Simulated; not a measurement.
# Ir3Rb, r2SCAN with spin-orbit coupling: a self-consistent calculation at fixed positions

Program: an electronic-structure code (development build), plane waves with its own PAW datasets. The cell is a known structure type with other elements put in, at an estimated volume. It was generated, and needn't be a real material.

## Input

Lengths are in Å, energies in eV and positions fractional. Keys for the starting density, mixing and convergence are left out.

```yaml
crystal:
  lattice:
    - [4.388986, 0.0, 0.0]
    - [0.0, 4.388986, 0.0]
    - [0.0, 0.0, 4.388986]
  atoms:
    - { symbol: Ir, position: [0.0, 0.5, 0.5], spin: 1, spin_axis: [1.0, 0.0, 0.0] }
    - { symbol: Ir, position: [0.5, 0.0, 0.5], spin: 1, spin_axis: [1.0, 0.0, 0.0] }
    - { symbol: Ir, position: [0.5, 0.5, 0.0], spin: 1, spin_axis: [1.0, 0.0, 0.0] }
    - { symbol: Rb, position: [0.0, 0.0, 0.0] }
kpoints:
  mp_grid: { grid: [4, 4, 4], shift: [0.5, 0.5, 0.5] }
magnetization:
  noncollinear: true
  spin_orbit: true
scf:
  occupations: { method: fermi_dirac }
hamiltonian:
  pseudopotentials: { kind: paw_fr }
  xc: r2scan
basis:
  ecutwfc: 500
```

## Result

- Free energy: -39038.4039 eV per cell, -9759.6010 eV per atom (its zero depends on the PAW datasets)
- Energy extrapolated to zero smearing: -39038.3062 eV per cell
- Valence electrons: 60
- k-points at the start of the run: 6
- Spin: spinor wavefunctions, with every site's spin moment under 0.01 μB

Electrons near each atom are the smooth valence density's integral over a sphere (radii in Å: Ir 1.40, Rb 1.40). The spheres may overlap, only waves up to 11 Å⁻¹ are summed, and the values aren't ionic charges.

| Atom | Electrons |
|---|---|
| Ir 1 | 15.51 |
| Ir 2 | 15.51 |
| Ir 3 | 15.51 |
| Rb 4 | 7.70 |

Long-wave Fourier components of the smooth valence density, as its integral over the cell times exp(-iG·r), in electrons:

| h k l | d, Å | Re | Im |
|---|---|---|---|
| 0 0 1 | 4.389 | -6.97 | 0.00 |
| 0 1 0 | 4.389 | -6.97 | 0.00 |
| 1 0 0 | 4.389 | -6.97 | 0.00 |
| 0 1 1 | 3.103 | -5.88 | 0.00 |
| 0 1 -1 | 3.103 | -5.88 | 0.00 |
| 1 0 1 | 3.103 | -5.88 | 0.00 |
| 1 0 -1 | 3.103 | -5.88 | 0.00 |
| 1 1 0 | 3.103 | -5.88 | 0.00 |
| 1 -1 0 | 3.103 | -5.88 | 0.00 |
| 1 1 1 | 2.534 | 27.8 | 0.00 |
| 1 1 -1 | 2.534 | 27.8 | 0.00 |
| 1 -1 1 | 2.534 | 27.8 | 0.00 |
| 1 -1 -1 | 2.534 | 27.8 | 0.00 |
| 0 0 2 | 2.195 | 22.4 | 0.00 |

This state isn't known to be the ground state.
